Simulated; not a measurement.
# Br12Mo4, PBEsol: a self-consistent calculation at fixed positions

Program: an electronic-structure code (development build), plane waves with its own PAW datasets. The cell matches entry 1525597 of the Crystallography Open Database, at 0.961 times its volume per atom.

## Input

Lengths are in Å, energies in eV and positions fractional. Keys for the starting density, mixing and convergence are left out.

```yaml
crystal:
  lattice:
    - [6.50803282, 0.0, 0.0]
    - [0.0, 11.27236678, 0.0]
    - [0.0, 0.0, 5.98008778]
  atoms:
    - { symbol: Br, position: [0.5917, 0.5984, 0.25] }
    - { symbol: Br, position: [0.4083, 0.4016, 0.75] }
    - { symbol: Br, position: [0.5917, 0.9016, 0.25] }
    - { symbol: Br, position: [0.4083, 0.0984, 0.75] }
    - { symbol: Br, position: [0.569, 0.25, 0.25] }
    - { symbol: Br, position: [0.431, 0.75, 0.75] }
    - { symbol: Br, position: [0.9446, 0.25, 0.75] }
    - { symbol: Br, position: [0.0554, 0.75, 0.25] }
    - { symbol: Mo, position: [0.2524, 0.25, 0.0092] }
    - { symbol: Mo, position: [0.7476, 0.75, 0.5092] }
    - { symbol: Mo, position: [0.2524, 0.25, 0.4908] }
    - { symbol: Mo, position: [0.7476, 0.75, 0.9908] }
    - { symbol: Br, position: [0.092, 0.4054, 0.25] }
    - { symbol: Br, position: [0.908, 0.5946, 0.75] }
    - { symbol: Br, position: [0.092, 0.0946, 0.25] }
    - { symbol: Br, position: [0.908, 0.9054, 0.75] }
kpoints:
  mp_grid: { grid: [3, 2, 3], shift: [0.0, 0.0, 0.5] }
magnetization:
  spin_polarized: false
scf:
  occupations: { method: fermi_dirac, width: 0.0477 }
  lower_state_search: "off"
hamiltonian:
  pseudopotentials: { kind: paw }
  xc: pbesol
basis:
  ecutwfc: 420
```

## Result

- Free energy: -52434.0674 eV per cell, -3277.1292 eV per atom (its zero depends on the PAW datasets)
- Energy extrapolated to zero smearing: -52433.9376 eV per cell
- Valence electrons: 140
- k-points at the start of the run: 8
- Spin: not polarised

Electrons near each atom are the smooth valence density's integral over a sphere (radii in Å: Br 1.40, Mo 1.40). The spheres may overlap, only waves up to 11 Å⁻¹ are summed, and the values aren't ionic charges.

| Atom | Electrons |
|---|---|
| Br 1 | 6.15 |
| Br 2 | 6.15 |
| Br 3 | 6.15 |
| Br 4 | 6.15 |
| Br 5 | 6.16 |
| Br 6 | 6.16 |
| Br 7 | 6.14 |
| Br 8 | 6.14 |
| Mo 9 | 12.78 |
| Mo 10 | 12.78 |
| Mo 11 | 12.78 |
| Mo 12 | 12.78 |
| Br 13 | 6.18 |
| Br 14 | 6.18 |
| Br 15 | 6.18 |
| Br 16 | 6.18 |

Long-wave Fourier components of the smooth valence density, as its integral over the cell times exp(-iG·r), in electrons:

| h k l | d, Å | Re | Im |
|---|---|---|---|
| 1 0 0 | 6.508 | -0.36 | 0.00 |
| 0 2 0 | 5.636 | -52.6 | 0.00 |
| 1 1 0 | 5.636 | -51.3 | 0.00 |
| 1 -1 0 | 5.636 | 51.3 | 0.00 |
| 0 1 1 | 5.283 | -2.26 | 0.00 |
| 0 1 -1 | 5.283 | 2.26 | 0.00 |
| 1 0 1 | 4.403 | -1.72 | 0.00 |
| 1 0 -1 | 4.403 | 1.72 | 0.00 |
| 1 2 0 | 4.261 | 1.03 | 0.00 |
| 1 -2 0 | 4.261 | 1.03 | 0.00 |
| 1 1 1 | 4.102 | -0.50 | 0.00 |
| 1 1 -1 | 4.102 | 0.50 | 0.00 |
| 1 -1 1 | 4.102 | 0.50 | 0.00 |
| 1 -1 -1 | 4.102 | -0.50 | 0.00 |

This state isn't known to be the ground state.
